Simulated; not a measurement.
# Li2Br2, a composed functional: a self-consistent calculation at fixed positions

Program: an electronic-structure code (development build), plane waves with its own PAW datasets. The cell is strained, with displaced atoms. It was generated, and needn't be a real material.

## Input

Lengths are in Å, energies in eV and positions fractional. Keys for the starting density, mixing and convergence are left out.

```yaml
crystal:
  lattice:
    - [-2.667527, 5.465329, 2.906536]
    - [2.808323, 0.080391, 2.886549]
    - [2.794609, 2.749153, 0.094105]
  atoms:
    - { symbol: Li, position: [0.04358, 0.980485, 0.938] }
    - { symbol: Li, position: [0.455415, 0.417231, 0.103006] }
    - { symbol: Br, position: [0.219551, 0.82412, 0.477392] }
    - { symbol: Br, position: [0.748558, 0.291151, 0.462149] }
kpoints:
  mp_grid: { grid: [3, 5, 6], shift: [0.5, 0.5, 0.5] }
magnetization:
  spin_polarized: false
scf:
  occupations: { method: gaussian, width: 0.0241 }
  lower_state_search: "off"
hamiltonian:
  pseudopotentials: { kind: paw }
  xc: { exchange: { rpw86: 0.32, pbe: 0.68 }, correlation: pbesol }
basis:
  ecutwfc: 420
```

## Result

- Free energy: -6018.6544 eV per cell, -1504.6636 eV per atom (its zero depends on the PAW datasets)
- Energy extrapolated to zero smearing: -6018.6544 eV per cell
- Valence electrons: 20
- k-points at the start of the run: 45
- Spin: not polarised

Electrons near each atom are the smooth valence density's integral over a sphere (radii in Å: Li 1.40, Br 1.40). The spheres may overlap, only waves up to 11 Å⁻¹ are summed, and the values aren't ionic charges.

| Atom | Electrons |
|---|---|
| Li 1 | 2.82 |
| Li 2 | 2.58 |
| Br 3 | 6.20 |
| Br 4 | 6.10 |

Long-wave Fourier components of the smooth valence density, as its integral over the cell times exp(-iG·r), in electrons:

| h k l | d, Å | Re | Im |
|---|---|---|---|
| 1 0 0 | 6.380 | 1.06 | -1.12 |
| 0 1 1 | 3.395 | -1.31 | 1.38 |
| 0 1 0 | 3.390 | 0.98 | -0.98 |
| 1 1 1 | 3.299 | -3.10 | 1.28 |
| 1 0 1 | 3.274 | -0.14 | 0.84 |
| 2 0 0 | 3.190 | -3.08 | -1.27 |
| 1 -1 0 | 3.173 | -2.08 | -4.07 |
| 0 0 1 | 3.156 | -3.04 | -1.64 |
| 1 1 0 | 2.842 | 7.96 | -0.34 |
| 1 -1 -1 | 2.765 | 7.35 | 0.72 |
| 2 0 1 | 2.719 | 7.72 | 1.32 |
| 2 1 1 | 2.616 | 0.08 | -0.73 |
| 1 0 -1 | 2.526 | -0.19 | -2.33 |
| 2 -1 0 | 2.494 | -1.30 | -1.66 |

This state isn't known to be the ground state.
